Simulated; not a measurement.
# F6AuMn, r2SCAN: a self-consistent calculation at fixed positions

Program: an electronic-structure code (development build), plane waves with its own PAW datasets. The cell is a known structure type with other elements put in, at an estimated volume. It was generated, and needn't be a real material.

## Input

Lengths are in Å, energies in eV and positions fractional. Keys for the starting density, mixing and convergence are left out.

```yaml
crystal:
  lattice:
    - [5.10391657, 0.0, 0.0]
    - [-2.55195779, 4.42012229, 0.0]
    - [0.0, -2.94674489, 4.75629819]
  atoms:
    - { symbol: F, position: [0.239, 0.888, 0.76] }
    - { symbol: F, position: [0.872, 0.111, 0.76] }
    - { symbol: F, position: [0.649, 0.521, 0.76] }
    - { symbol: F, position: [0.761, 0.112, 0.24] }
    - { symbol: F, position: [0.128, 0.889, 0.24] }
    - { symbol: F, position: [0.351, 0.479, 0.24] }
    - { symbol: Au, position: [0.0, 0.0, 0.0] }
    - { symbol: Mn, position: [0.5, 0.0, 0.5] }
kpoints:
  mp_grid: { grid: [4, 5, 4], shift: [0.0, 0.5, 0.5] }
magnetization:
  spin_polarized: false
scf:
  occupations: { method: fermi_dirac }
  lower_state_search: "off"
hamiltonian:
  pseudopotentials: { kind: paw }
  xc: r2scan
basis:
  ecutwfc: 500
```

## Result

- Free energy: -21918.3641 eV per cell, -2739.7955 eV per atom (its zero depends on the PAW datasets)
- Energy extrapolated to zero smearing: -21918.2622 eV per cell
- Valence electrons: 76
- k-points at the start of the run: 40
- Spin: not polarised

Electrons near each atom are the smooth valence density's integral over a sphere (radii in Å: F 0.96, Au 1.40, Mn 1.40). The spheres may overlap, only waves up to 11 Å⁻¹ are summed, and the values aren't ionic charges.

| Atom | Electrons |
|---|---|
| F 1 | 6.77 |
| F 2 | 6.77 |
| F 3 | 6.77 |
| F 4 | 6.77 |
| F 5 | 6.77 |
| F 6 | 6.77 |
| Au 7 | 18.89 |
| Mn 8 | 14.31 |

Long-wave Fourier components of the smooth valence density, as its integral over the cell times exp(-iG·r), in electrons:

| h k l | d, Å | Re | Im |
|---|---|---|---|
| 0 0 1 | 4.756 | 4.99 | 0.00 |
| 0 1 -1 | 4.222 | 4.39 | 0.00 |
| 1 0 0 | 4.222 | 4.39 | 0.00 |
| 1 -1 0 | 4.222 | 4.39 | 0.00 |
| 0 1 0 | 3.757 | 31.2 | 0.00 |
| 1 0 -1 | 3.757 | 31.2 | 0.00 |
| 1 -1 1 | 3.757 | 31.2 | 0.00 |
| 0 1 -2 | 2.776 | 15.1 | 0.00 |
| 1 0 1 | 2.776 | 15.1 | 0.00 |
| 1 -1 -1 | 2.776 | 15.1 | 0.00 |
| 1 1 -1 | 2.552 | 5.83 | 0.00 |
| 1 -2 1 | 2.552 | 5.83 | 0.00 |
| 2 -1 0 | 2.552 | 5.83 | 0.00 |
| 0 1 1 | 2.397 | -0.63 | 0.00 |

This state isn't known to be the ground state.
